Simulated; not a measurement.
# Fe6Ge6Mg, PBE: a self-consistent calculation at fixed positions

Program: an electronic-structure code (development build), plane waves with its own PAW datasets. The cell is a slab in vacuum. It was generated, and needn't be a real material.

## Input

Lengths are in Å, energies in eV and positions fractional. Keys for the starting density, mixing and convergence are left out.

```yaml
crystal:
  lattice:
    - [5.080574, 0.0, 0.0]
    - [0.005919, -8.078282, 0.0]
    - [0.0, 0.0, 11.642427]
  atoms:
    - { symbol: Fe, position: [0.167316, 0.248982, 0.251525] }
    - { symbol: Fe, position: [0.667493, 0.257288, 0.256722] }
    - { symbol: Fe, position: [0.420225, 0.249396, 0.056526] }
    - { symbol: Fe, position: [0.414649, 0.768437, 0.063499] }
    - { symbol: Fe, position: [0.66512, 0.755078, 0.255528] }
    - { symbol: Fe, position: [0.149369, 0.747529, 0.256761] }
    - { symbol: Ge, position: [0.441111, 0.99276, 0.181035] }
    - { symbol: Ge, position: [0.92731, 0.990712, 0.318574] }
    - { symbol: Mg, position: [0.921231, 0.998349, 0.059906] }
    - { symbol: Ge, position: [0.925622, 0.333553, 0.069965] }
    - { symbol: Ge, position: [0.917408, 0.658625, 0.063291] }
    - { symbol: Ge, position: [0.428745, 0.500033, 0.189226] }
    - { symbol: Ge, position: [0.932516, 0.505182, 0.322526] }
kpoints:
  mp_grid: { grid: [4, 3, 1], shift: [0.0, 0.5, 0.0] }
magnetization:
  spin_polarized: false
scf:
  occupations: { method: fermi_dirac }
  lower_state_search: "off"
hamiltonian:
  pseudopotentials: { kind: paw }
  xc: pbe
basis:
  ecutwfc: 420
```

## Result

- Free energy: -54568.5630 eV per cell, -4197.5818 eV per atom (its zero depends on the PAW datasets)
- Energy extrapolated to zero smearing: -54568.1778 eV per cell
- Valence electrons: 190
- k-points at the start of the run: 7
- Spin: not polarised

Electrons near each atom are the smooth valence density's integral over a sphere (radii in Å: Fe 1.40, Ge 1.40, Mg 1.40). The spheres may overlap, only waves up to 11 Å⁻¹ are summed, and the values aren't ionic charges.

| Atom | Electrons |
|---|---|
| Fe 1 | 15.77 |
| Fe 2 | 15.75 |
| Fe 3 | 15.45 |
| Fe 4 | 15.57 |
| Fe 5 | 15.84 |
| Fe 6 | 15.84 |
| Ge 7 | 13.20 |
| Ge 8 | 12.92 |
| Mg 9 | 8.85 |
| Ge 10 | 12.94 |
| Ge 11 | 12.85 |
| Ge 12 | 13.07 |
| Ge 13 | 12.90 |

Long-wave Fourier components of the smooth valence density, as the integral over the cell of the density times exp(-iG·r), in electrons:

| h k l | d, Å | Re | Im |
|---|---|---|---|
| 0 0 1 | 11.642 | 59.8 | -138 |
| 0 1 0 | 8.078 | -2.96 | 1.48 |
| 0 1 1 | 6.637 | 0.38 | 0.86 |
| 0 1 -1 | 6.637 | -2.88 | -2.83 |
| 0 0 2 | 5.821 | -46.5 | -39.6 |
| 1 0 0 | 5.081 | 5.13 | 2.94 |
| 0 1 2 | 4.723 | -1.30 | -0.51 |
| 0 1 -2 | 4.723 | 0.81 | -2.33 |
| 1 0 1 | 4.657 | -11.8 | -9.84 |
| 1 0 -1 | 4.657 | -16.0 | -4.22 |
| 1 1 0 | 4.302 | -6.26 | -0.15 |
| 1 -1 0 | 4.299 | -4.34 | -2.97 |
| 0 2 0 | 4.039 | -36.2 | 5.68 |
| 1 1 1 | 4.035 | -4.24 | -0.16 |

This state isn't known to be the ground state. Spin polarisation was switched off, and a magnetic state may lie much lower.
